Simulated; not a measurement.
# LiSi2In2, a composed functional: a self-consistent calculation at fixed positions

Program: an electronic-structure code (development build), plane waves with its own PAW datasets. The cell is a known structure type with other elements put in, at an estimated volume. It was generated, and needn't be a real material.

## Input

Lengths are in Å, energies in eV and positions fractional. Keys for the starting density, mixing and convergence are left out.

```yaml
crystal:
  lattice:
    - [2.115021, 3.663322, 0.0]
    - [-2.115021, 3.663322, 0.0]
    - [0.0, 0.0, 7.344147]
  atoms:
    - { symbol: Li, position: [0.0, 0.0, 0.0] }
    - { symbol: Si, position: [0.33333, 0.33334, 0.2617] }
    - { symbol: Si, position: [0.66667, 0.66666, 0.7383] }
    - { symbol: In, position: [0.33333, 0.33334, 0.6298] }
    - { symbol: In, position: [0.66667, 0.66666, 0.3702] }
kpoints:
  mp_grid: { grid: [3, 3, 2], shift: [0, 0, 0] }
magnetization:
  spin_polarized: false
scf:
  occupations: { method: fermi_dirac, width: 0.1425 }
hamiltonian:
  pseudopotentials: { kind: paw }
  xc:
    exchange: pbe
    correlation: pbe
    exx: { coeff: 0.438, omega: 0.21 }
basis:
  ecutwfc: 420
```

## Result

The hybrid ran on the mesh above. Its free energy and density were then corrected to a 5×5×3 mesh, by adding the change that a PBE run showed between the two meshes.

- Free energy: -12686.1677 eV per cell, -2537.2335 eV per atom (its zero depends on the PAW datasets)
- Valence electrons: 37
- k-points at the start of the run: 6
- Spin: not polarised

Electrons near each atom are the smooth valence density's integral over a sphere (radii in Å: Li 1.40, Si 1.40, In 1.40). The spheres may overlap, only waves up to 11 Å⁻¹ are summed, and the values aren't ionic charges.

| Atom | Electrons |
|---|---|
| Li 1 | 2.33 |
| Si 2 | 3.32 |
| Si 3 | 3.32 |
| In 4 | 11.65 |
| In 5 | 11.65 |

Long-wave Fourier components of the smooth valence density, as its integral over the cell times exp(-iG·r), in electrons:

| h k l | d, Å | Re | Im |
|---|---|---|---|
| 0 0 1 | 7.344 | -13.8 | 0.00 |
| 0 0 2 | 3.672 | -2.49 | 0.00 |
| 0 1 0 | 3.663 | -8.60 | 0.00 |
| 1 0 0 | 3.663 | -8.60 | 0.00 |
| 1 1 0 | 3.663 | -8.60 | 0.00 |
| 0 1 1 | 3.278 | 15.4 | 0.00 |
| 0 1 -1 | 3.278 | -0.36 | 0.00 |
| 1 0 1 | 3.278 | 15.4 | 0.00 |
| 1 0 -1 | 3.278 | -0.36 | 0.00 |
| 1 1 1 | 3.278 | -0.36 | 0.00 |
| 1 1 -1 | 3.278 | 15.4 | 0.00 |
| 0 1 2 | 2.593 | -8.52 | 0.00 |
| 0 1 -2 | 2.593 | 13.8 | 0.00 |
| 1 0 2 | 2.593 | -8.52 | 0.00 |

This state isn't known to be the ground state.
